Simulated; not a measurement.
# Zr2Se2Ge2, LC-ωPBE: a self-consistent calculation at fixed positions

Program: an electronic-structure code (development build), plane waves with its own PAW datasets. The cell matches entry 1527644 of the Crystallography Open Database, at 1.044 times its volume per atom.

## Input

Lengths are in Å, energies in eV and positions fractional. Keys for the starting density, mixing and convergence are left out.

```yaml
crystal:
  lattice:
    - [3.759959, 0.0, 0.0]
    - [0.0, 3.759959, 0.0]
    - [0.0, 0.0, 8.391426]
  atoms:
    - { symbol: Zr, position: [0.0, 0.5, 0.263] }
    - { symbol: Zr, position: [0.5, 0.0, 0.737] }
    - { symbol: Se, position: [0.0, 0.5, 0.62] }
    - { symbol: Se, position: [0.5, 0.0, 0.38] }
    - { symbol: Ge, position: [0.0, 0.0, 0.0] }
    - { symbol: Ge, position: [0.5, 0.5, 0.0] }
kpoints:
  mp_grid: { grid: [3, 3, 1], shift: [0, 0, 0] }
magnetization:
  spin_polarized: false
scf:
  occupations: { method: fermi_dirac }
hamiltonian:
  pseudopotentials: { kind: paw }
  xc: lc_wpbe
basis:
  ecutwfc: 420
```

## Result

The hybrid ran on the mesh above. Its free energy and density were then corrected to a 5×5×2 mesh, by adding the change that a PBE run showed between the two meshes.

- Free energy: -27903.5807 eV per cell, -4650.5968 eV per atom (its zero depends on the PAW datasets)
- Valence electrons: 84
- k-points at the start of the run: 3
- Spin: not polarised

Electrons near each atom are the smooth valence density's integral over a sphere (radii in Å: Zr 1.40, Se 1.40, Ge 1.40). The spheres may overlap, only waves up to 11 Å⁻¹ are summed, and the values aren't ionic charges.

| Atom | Electrons |
|---|---|
| Zr 1 | 9.75 |
| Zr 2 | 9.75 |
| Se 3 | 15.20 |
| Se 4 | 15.20 |
| Ge 5 | 13.16 |
| Ge 6 | 13.16 |

Long-wave Fourier components of the smooth valence density, as its integral over the cell times exp(-iG·r), in electrons:

| h k l | d, Å | Re | Im |
|---|---|---|---|
| 0 0 1 | 8.391 | 2.69 | 0.00 |
| 0 0 2 | 4.196 | 8.63 | 0.00 |
| 0 1 1 | 3.431 | 0.00 | -2.89 |
| 0 1 -1 | 3.431 | 0.00 | 2.89 |
| 1 0 1 | 3.431 | 0.00 | 2.89 |
| 1 0 -1 | 3.431 | 0.00 | -2.89 |
| 0 1 2 | 2.800 | 0.00 | 19.1 |
| 0 1 -2 | 2.800 | 0.00 | -19.1 |
| 1 0 2 | 2.800 | 0.00 | -19.1 |
| 1 0 -2 | 2.800 | 0.00 | 19.1 |
| 0 0 3 | 2.797 | 34.0 | 0.00 |
| 1 1 0 | 2.659 | -12.0 | 0.00 |
| 1 -1 0 | 2.659 | -12.0 | 0.00 |
| 1 1 1 | 2.534 | 32.2 | 0.00 |

This state isn't known to be the ground state.
